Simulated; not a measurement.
# S8Sc4Mn2, r2SCAN: a self-consistent calculation at fixed positions

Program: an electronic-structure code (development build), plane waves with its own PAW datasets. The cell is disordered. It was generated, and needn't be a real material.

## Input

Lengths are in Å, energies in eV and positions fractional. Keys for the starting density, mixing and convergence are left out.

```yaml
crystal:
  lattice:
    - [6.220734, 0.127094, -0.670113]
    - [-1.53617, 7.294565, 0.303808]
    - [-0.510439, -1.50603, 6.705586]
  atoms:
    - { symbol: S, position: [0.947067, 0.909745, 0.520961] }
    - { symbol: S, position: [0.584529, 0.946218, 0.593129] }
    - { symbol: S, position: [0.346981, 0.965098, 0.276431] }
    - { symbol: S, position: [0.839603, 0.764092, 0.799747] }
    - { symbol: S, position: [0.637207, 0.79084, 0.220364] }
    - { symbol: S, position: [0.441826, 0.661708, 0.86506] }
    - { symbol: S, position: [0.148044, 0.65888, 0.561265] }
    - { symbol: S, position: [0.515512, 0.603615, 0.523133] }
    - { symbol: Sc, position: [0.289848, 0.263723, 0.707921] }
    - { symbol: Sc, position: [0.786067, 0.339346, 0.599473] }
    - { symbol: Sc, position: [0.021182, 0.188527, 0.229508] }
    - { symbol: Sc, position: [0.091717, 0.59437, 0.08564] }
    - { symbol: Mn, position: [0.52155, 0.410559, 0.160951] }
    - { symbol: Mn, position: [0.539916, 0.035755, 0.972833] }
kpoints:
  mp_grid: { grid: [3, 3, 3], shift: [0.5, 0.5, 0.5] }
magnetization:
  spin_polarized: false
scf:
  occupations: { method: methfessel_paxton, width: 0.0111 }
  lower_state_search: "off"
hamiltonian:
  pseudopotentials: { kind: paw }
  xc: r2scan
basis:
  ecutwfc: 500
```

## Result

- Free energy: -23607.7679 eV per cell, -1686.2691 eV per atom (its zero depends on the PAW datasets)
- Energy extrapolated to zero smearing: -23607.7678 eV per cell
- Valence electrons: 122
- k-points at the start of the run: 14
- Spin: not polarised

Electrons near each atom are the smooth valence density's integral over a sphere (radii in Å: S 1.32, Sc 1.40, Mn 1.40). The spheres may overlap, only waves up to 11 Å⁻¹ are summed, and the values aren't ionic charges.

| Atom | Electrons |
|---|---|
| S 1 | 5.21 |
| S 2 | 5.28 |
| S 3 | 5.23 |
| S 4 | 5.19 |
| S 5 | 5.23 |
| S 6 | 5.29 |
| S 7 | 5.18 |
| S 8 | 5.30 |
| Sc 9 | 9.25 |
| Sc 10 | 9.24 |
| Sc 11 | 9.20 |
| Sc 12 | 9.18 |
| Mn 13 | 13.92 |
| Mn 14 | 13.97 |

Long-wave Fourier components of the smooth valence density, as the integral over the cell of the density times exp(-iG·r), in electrons:

| h k l | d, Å | Re | Im |
|---|---|---|---|
| 0 1 0 | 7.178 | -2.14 | -4.26 |
| 0 0 1 | 6.639 | 6.22 | -4.14 |
| 1 0 0 | 5.996 | -19.2 | 1.66 |
| 0 1 -1 | 5.448 | 4.54 | -3.60 |
| 1 -1 0 | 5.214 | -2.18 | 2.50 |
| 1 0 -1 | 5.031 | -11.9 | -2.83 |
| 0 1 1 | 4.450 | -1.33 | 2.71 |
| 1 -1 -1 | 4.193 | -8.47 | 3.02 |
| 1 1 0 | 4.164 | -4.78 | 6.83 |
| 1 1 -1 | 4.051 | -5.06 | 24.3 |
| 1 0 1 | 4.032 | -15.2 | -3.89 |
| 1 -1 1 | 4.014 | -7.65 | -5.23 |
| 0 2 0 | 3.589 | 1.53 | 0.98 |
| 0 2 -1 | 3.460 | 11.1 | -1.18 |

This state isn't known to be the ground state. Spin polarisation was switched off, and a magnetic state may lie much lower.
